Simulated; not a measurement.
# Nd2Rb2O4, PBE: a self-consistent calculation at fixed positions

Program: an electronic-structure code (development build), plane waves with its own PAW datasets. The cell is a slab in vacuum. It was generated, and needn't be a real material.

## Input

Lengths are in Å, energies in eV and positions fractional. Keys for the starting density, mixing and convergence are left out.

```yaml
crystal:
  lattice:
    - [6.82069, 0.0, 0.0]
    - [-0.084283, -3.467692, 0.0]
    - [0.0, 0.0, 18.428214]
  atoms:
    - { symbol: Nd, position: [0.488017, 0.43374, 0.030701], spin: 3.0 }
    - { symbol: Nd, position: [0.360794, 0.908759, 0.200528], spin: 3.0 }
    - { symbol: Rb, position: [0.959964, 0.904332, 0.026118] }
    - { symbol: Rb, position: [0.838186, 0.41712, 0.19526] }
    - { symbol: O, position: [0.588031, 0.884925, 0.111547] }
    - { symbol: O, position: [0.456868, 0.434676, 0.260468] }
    - { symbol: O, position: [0.222676, 0.446294, 0.129483] }
    - { symbol: O, position: [0.146095, 0.910267, 0.289125] }
kpoints:
  mp_grid: { grid: [3, 5, 1], shift: [0.5, 0.5, 0.0] }
magnetization:
  spin_polarized: true
scf:
  occupations: { method: fermi_dirac, width: 0.052 }
hamiltonian:
  pseudopotentials: { kind: paw }
  xc: pbe
basis:
  ecutwfc: 420
```

## Result

- Free energy: -23468.7315 eV per cell, -2933.5914 eV per atom (its zero depends on the PAW datasets)
- Energy extrapolated to zero smearing: -23468.6969 eV per cell
- Valence electrons: 70
- k-points at the start of the run: 8
- Spin: collinear
- Total spin moment of the cell: about 5.5 μB

Electrons near each atom are the smooth valence density's integral over a sphere (radii in Å: Nd 1.40, Rb 1.40, O 0.95). The spheres may overlap, only waves up to 11 Å⁻¹ are summed, and the values aren't ionic charges. The spin moments are the program's own, from other spheres that don't overlap.

| Atom | Electrons | Spin moment, μB |
|---|---|---|
| Nd 1 | 11.67 | 3.29 |
| Nd 2 | 11.90 | 2.22 |
| Rb 3 | 7.49 | 0.04 |
| Rb 4 | 7.50 | 0.00 |
| O 5 | 5.66 | -0.07 |
| O 6 | 5.59 | -0.27 |
| O 7 | 5.59 | -0.10 |
| O 8 | 5.36 | -0.77 |

Long-wave Fourier components of the smooth valence density, as its integral over the cell times exp(-iG·r), in electrons:

| h k l | d, Å | Re | Im |
|---|---|---|---|
| 0 0 1 | 18.428 | 35.7 | -45.3 |
| 0 0 2 | 9.214 | -7.58 | -27.9 |
| 1 0 0 | 6.819 | -14.1 | -10.6 |
| 1 0 1 | 6.395 | -19.5 | 8.99 |
| 1 0 -1 | 6.395 | 1.83 | -9.05 |
| 0 0 3 | 6.143 | -1.74 | 1.83 |
| 1 0 2 | 5.481 | -0.59 | 17.6 |
| 1 0 -2 | 5.481 | 1.79 | 1.04 |
| 0 0 4 | 4.607 | 13.7 | -2.46 |
| 1 0 3 | 4.564 | 7.71 | 2.85 |
| 1 0 -3 | 4.564 | -3.52 | 0.53 |
| 1 0 4 | 3.817 | -3.24 | -0.94 |
| 1 0 -4 | 3.817 | -2.74 | -2.31 |
| 0 0 5 | 3.686 | 7.57 | -10.4 |

This state isn't known to be the ground state. An open f shell has many self-consistent states, and a run often ends in a higher one.
